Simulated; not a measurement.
# V2O2Cl2, PBE +U: a self-consistent calculation at fixed positions

Program: an electronic-structure code (development build), plane waves with its own PAW datasets. The cell is a slab in vacuum. It was generated, and needn't be a real material.

## Input

Lengths are in Å, energies in eV and positions fractional. Keys for the starting density, mixing and convergence are left out.

```yaml
crystal:
  lattice:
    - [7.745542, 0.0, 0.0]
    - [-0.060316, -3.524883, 0.0]
    - [0.0, 0.0, 18.9177969]
  atoms:
    - { symbol: V, position: [0.078257, 0.514605, 0.44931236] }
    - { symbol: V, position: [0.942926, 0.007855, 0.54665255] }
    - { symbol: O, position: [0.946222, 0.008672, 0.45260905] }
    - { symbol: O, position: [0.065289, 0.492829, 0.5452158] }
    - { symbol: Cl, position: [0.317213, 0.992024, 0.45060979] }
    - { symbol: Cl, position: [0.71455, 0.473864, 0.55068764] }
kpoints:
  mp_grid: { grid: [3, 5, 1], shift: [0.0, 0.5, 0.0] }
magnetization:
  spin_polarized: true
scf:
  occupations: { method: gaussian, width: 0.0122 }
hamiltonian:
  pseudopotentials: { kind: paw }
  xc: pbe
  hubbard:
    projectors: all-electron-ortho-atomic
    sites: [{ species: V, l: d, u_eff: 5.72 }]
efield:
  axis: 3
  dipole_correction: true
basis:
  ecutwfc: 420
```

## Result

- Free energy: -9115.3089 eV per cell, -1519.2182 eV per atom (its zero depends on the PAW datasets)
- Energy extrapolated to zero smearing: -9115.3089 eV per cell
- Valence electrons: 52
- k-points at the start of the run: 8
- Spin: collinear
- Total spin moment of the cell: about 4.0 μB

Electrons near each atom are the smooth valence density's integral over a sphere (radii in Å: V 1.40, O 0.95, Cl 1.28). The spheres may overlap, only waves up to 11 Å⁻¹ are summed, and the values aren't ionic charges. The spin moments are the program's own, from other spheres that don't overlap.

| Atom | Electrons | Spin moment, μB |
|---|---|---|
| V 1 | 12.43 | 1.50 |
| V 2 | 12.68 | 1.43 |
| O 3 | 5.78 | -0.06 |
| O 4 | 5.79 | -0.07 |
| Cl 5 | 6.22 | -0.03 |
| Cl 6 | 6.25 | -0.03 |

Long-wave Fourier components of the smooth valence density, as its integral over the cell times exp(-iG·r), in electrons:

| h k l | d, Å | Re | Im |
|---|---|---|---|
| 0 0 1 | 18.918 | -48.9 | -0.32 |
| 0 0 2 | 9.459 | 40.5 | 0.55 |
| 1 0 0 | 7.744 | 28.0 | -1.39 |
| 1 0 1 | 7.167 | -31.8 | 1.49 |
| 1 0 -1 | 7.167 | -21.2 | 1.12 |
| 0 0 3 | 6.306 | -28.4 | -0.59 |
| 1 0 2 | 5.992 | 32.0 | -1.45 |
| 1 0 -2 | 5.992 | 12.9 | -0.70 |
| 1 0 3 | 4.890 | -28.4 | 1.31 |
| 1 0 -3 | 4.890 | -4.25 | 0.15 |
| 0 0 4 | 4.729 | 14.8 | 0.43 |
| 1 0 4 | 4.036 | 21.9 | -1.12 |
| 1 0 -4 | 4.036 | -3.49 | 0.49 |
| 2 0 0 | 3.872 | 12.4 | -0.68 |

This state isn't known to be the ground state.
